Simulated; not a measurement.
# Se2HoRb, PBE: a self-consistent calculation at fixed positions

Program: an electronic-structure code (development build), plane waves with its own PAW datasets. The cell is disordered. It was generated, and needn't be a real material.

## Input

Lengths are in Å, energies in eV and positions fractional. Keys for the starting density, mixing and convergence are left out.

```yaml
crystal:
  lattice:
    - [5.366421, -0.795539, 0.618227]
    - [0.191503, 4.968123, 0.766693]
    - [0.05573, 0.544491, 4.828319]
  atoms:
    - { symbol: Se, position: [0.249475, 0.756273, 0.158416] }
    - { symbol: Se, position: [0.844627, 0.298802, 0.280096] }
    - { symbol: Ho, position: [0.788326, 0.871917, 0.88866] }
    - { symbol: Rb, position: [0.343612, 0.36629, 0.745306] }
kpoints:
  mp_grid: { grid: [4, 4, 4], shift: [0.5, 0.5, 0.0] }
magnetization:
  spin_polarized: false
scf:
  occupations: { method: fermi_dirac }
  lower_state_search: "off"
hamiltonian:
  pseudopotentials: { kind: paw }
  xc: pbe
basis:
  ecutwfc: 420
```

## Result

- Free energy: -25526.4659 eV per cell, -6381.6165 eV per atom (its zero depends on the PAW datasets)
- Energy extrapolated to zero smearing: -25526.0862 eV per cell
- Valence electrons: 62
- k-points at the start of the run: 32
- Spin: not polarised

Electrons near each atom are the smooth valence density's integral over a sphere (radii in Å: Se 1.40, Ho 1.40, Rb 1.40). The spheres may overlap, only waves up to 11 Å⁻¹ are summed, and the values aren't ionic charges.

| Atom | Electrons |
|---|---|
| Se 1 | 15.00 |
| Se 2 | 14.93 |
| Ho 3 | 18.85 |
| Rb 4 | 7.53 |

Long-wave Fourier components of the smooth valence density, as its integral over the cell times exp(-iG·r), in electrons:

| h k l | d, Å | Re | Im |
|---|---|---|---|
| 1 0 0 | 5.388 | 8.34 | 9.05 |
| 0 1 0 | 4.818 | 4.09 | 8.20 |
| 0 0 1 | 4.645 | 17.6 | -7.69 |
| 0 1 1 | 3.926 | 5.03 | 24.7 |
| 1 -1 0 | 3.832 | -5.72 | 11.6 |
| 1 0 1 | 3.782 | -3.88 | -4.51 |
| 1 1 0 | 3.391 | 10.2 | 7.37 |
| 1 0 -1 | 3.303 | 6.90 | 9.46 |
| 1 1 1 | 3.196 | -22.1 | -12.0 |
| 1 -1 -1 | 3.150 | 7.58 | -27.6 |
| 0 1 -1 | 2.962 | 12.4 | 9.30 |
| 1 -1 1 | 2.794 | 2.47 | 33.4 |
| 2 0 0 | 2.694 | -26.4 | 18.5 |
| 2 -1 0 | 2.484 | -12.4 | 11.9 |

This state isn't known to be the ground state.
